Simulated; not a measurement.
# Au3Y3In2, PBE: a self-consistent calculation at fixed positions

Program: an electronic-structure code (development build), plane waves with its own PAW datasets. The cell is a crystal's, with a point defect. It was generated, and needn't be a real material.

## Input

Lengths are in Å, energies in eV and positions fractional. Keys for the starting density, mixing and convergence are left out.

```yaml
crystal:
  lattice:
    - [3.731883, 6.537438, -0.047548]
    - [-3.806485, 6.58051, -0.065718]
    - [0.00923, -0.03322, 3.797939]
  atoms:
    - { symbol: Au, position: [0.339307, 0.324336, 0.017896] }
    - { symbol: Au, position: [0.669253, 0.671484, 0.987705] }
    - { symbol: "Y", position: [0.582523, 0.402704, 0.51085] }
    - { symbol: "Y", position: [0.425375, 0.99894, 0.50563] }
    - { symbol: "Y", position: [0.002744, 0.59842, 0.518684] }
    - { symbol: Au, position: [0.978737, 0.016796, 0.490069] }
    - { symbol: In, position: [0.255036, 0.766197, 0.972642] }
    - { symbol: In, position: [0.737552, 0.011376, 0.971983] }
kpoints:
  mp_grid: { grid: [3, 3, 5], shift: [0.5, 0.0, 0.0] }
magnetization:
  spin_polarized: false
scf:
  occupations: { method: fermi_dirac, width: 0.0281 }
  lower_state_search: "off"
hamiltonian:
  pseudopotentials: { kind: paw }
  xc: pbe
basis:
  ecutwfc: 420
```

## Result

- Free energy: -62193.8658 eV per cell, -7774.2332 eV per atom (its zero depends on the PAW datasets)
- Energy extrapolated to zero smearing: -62193.8574 eV per cell
- Valence electrons: 116
- k-points at the start of the run: 23
- Spin: not polarised

Electrons near each atom are the smooth valence density's integral over a sphere (radii in Å: Au 1.40, Y 1.40, In 1.40). The spheres may overlap, only waves up to 11 Å⁻¹ are summed, and the values aren't ionic charges.

| Atom | Electrons |
|---|---|
| Au 1 | 18.03 |
| Au 2 | 17.99 |
| Y 3 | 8.90 |
| Y 4 | 8.93 |
| Y 5 | 8.86 |
| Au 6 | 18.00 |
| In 7 | 11.63 |
| In 8 | 11.79 |

Long-wave Fourier components of the smooth valence density, as its integral over the cell times exp(-iG·r), in electrons:

| h k l | d, Å | Re | Im |
|---|---|---|---|
| 0 1 0 | 6.568 | 7.94 | 8.60 |
| 1 1 0 | 6.558 | 3.86 | 12.6 |
| 1 0 0 | 6.504 | -8.58 | 2.95 |
| 1 2 0 | 3.801 | 35.5 | 3.12 |
| 0 0 1 | 3.797 | 12.0 | 3.25 |
| 1 -1 0 | 3.769 | 22.3 | -2.02 |
| 2 1 0 | 3.763 | 23.6 | 3.36 |
| 1 1 -1 | 3.311 | -14.5 | 4.88 |
| 0 1 -1 | 3.306 | -8.02 | 8.21 |
| 1 0 -1 | 3.286 | -19.5 | -0.96 |
| 0 2 0 | 3.284 | 7.46 | -2.51 |
| 2 2 0 | 3.279 | 11.7 | -1.00 |
| 1 0 1 | 3.273 | -23.6 | -2.01 |
| 0 1 1 | 3.269 | -15.3 | 8.73 |

This state isn't known to be the ground state.
